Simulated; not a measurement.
# KCdN3O6, r2SCAN: a self-consistent calculation at fixed positions

Program: an electronic-structure code (development build), plane waves with its own PAW datasets. The cell is disordered. It was generated, and needn't be a real material.

## Input

Lengths are in Å, energies in eV and positions fractional. Keys for the starting density, mixing and convergence are left out.

```yaml
crystal:
  lattice:
    - [5.936593, -0.823452, -0.132301]
    - [0.106627, 4.375275, -0.371015]
    - [-1.147665, 1.122652, 5.830398]
  atoms:
    - { symbol: K, position: [0.841305, 0.017443, 0.515384] }
    - { symbol: Cd, position: [0.459963, 0.095548, 0.841959] }
    - { symbol: "N", position: [0.863378, 0.951181, 0.037965] }
    - { symbol: "N", position: [0.37043, 0.096866, 0.231192] }
    - { symbol: "N", position: [0.200998, 0.676051, 0.99512] }
    - { symbol: O, position: [0.121492, 0.230731, 0.963845] }
    - { symbol: O, position: [0.83577, 0.422918, 0.890695] }
    - { symbol: O, position: [0.458232, 0.597521, 0.27574] }
    - { symbol: O, position: [0.62988, 0.592141, 0.041618] }
    - { symbol: O, position: [0.119911, 0.707925, 0.289478] }
    - { symbol: O, position: [0.278988, 0.330317, 0.456146] }
kpoints:
  mp_grid: { grid: [3, 4, 3], shift: [0.0, 0.5, 0.5] }
magnetization:
  spin_polarized: false
scf:
  occupations: { method: fermi_dirac }
  lower_state_search: "off"
hamiltonian:
  pseudopotentials: { kind: paw }
  xc: r2scan
basis:
  ecutwfc: 500
```

## Result

- Free energy: -14341.2013 eV per cell, -1303.7456 eV per atom (its zero depends on the PAW datasets)
- Energy extrapolated to zero smearing: -14341.0955 eV per cell
- Valence electrons: 80
- k-points at the start of the run: 18
- Spin: not polarised

Electrons near each atom are the smooth valence density's integral over a sphere (radii in Å: K 1.40, Cd 1.40, N 1.02, O 0.95). The spheres may overlap, only waves up to 11 Å⁻¹ are summed, and the values aren't ionic charges.

| Atom | Electrons |
|---|---|
| K 1 | 7.81 |
| Cd 2 | 18.44 |
| N 3 | 4.17 |
| N 4 | 4.13 |
| N 5 | 4.12 |
| O 6 | 5.30 |
| O 7 | 5.30 |
| O 8 | 5.24 |
| O 9 | 5.31 |
| O 10 | 5.22 |
| O 11 | 5.29 |

Long-wave Fourier components of the smooth valence density, as its integral over the cell times exp(-iG·r), in electrons:

| h k l | d, Å | Re | Im |
|---|---|---|---|
| 0 0 1 | 5.862 | 18.9 | 1.14 |
| 1 0 0 | 5.803 | -11.0 | -7.78 |
| 1 0 -1 | 4.688 | 0.69 | 6.58 |
| 0 1 0 | 4.353 | 8.81 | -8.72 |
| 1 0 1 | 3.724 | -11.1 | -4.39 |
| 1 -1 0 | 3.644 | -0.32 | -5.10 |
| 0 1 1 | 3.628 | 14.1 | 9.92 |
| 1 -1 -1 | 3.426 | -15.1 | 0.67 |
| 0 1 -1 | 3.375 | -14.2 | -12.0 |
| 1 1 0 | 3.340 | -8.84 | 6.50 |
| 1 1 -1 | 2.997 | -7.92 | 2.76 |
| 0 0 2 | 2.931 | 6.42 | 18.8 |
| 2 0 0 | 2.902 | 4.30 | 9.90 |
| 1 0 -2 | 2.893 | 5.69 | 15.1 |

This state isn't known to be the ground state.
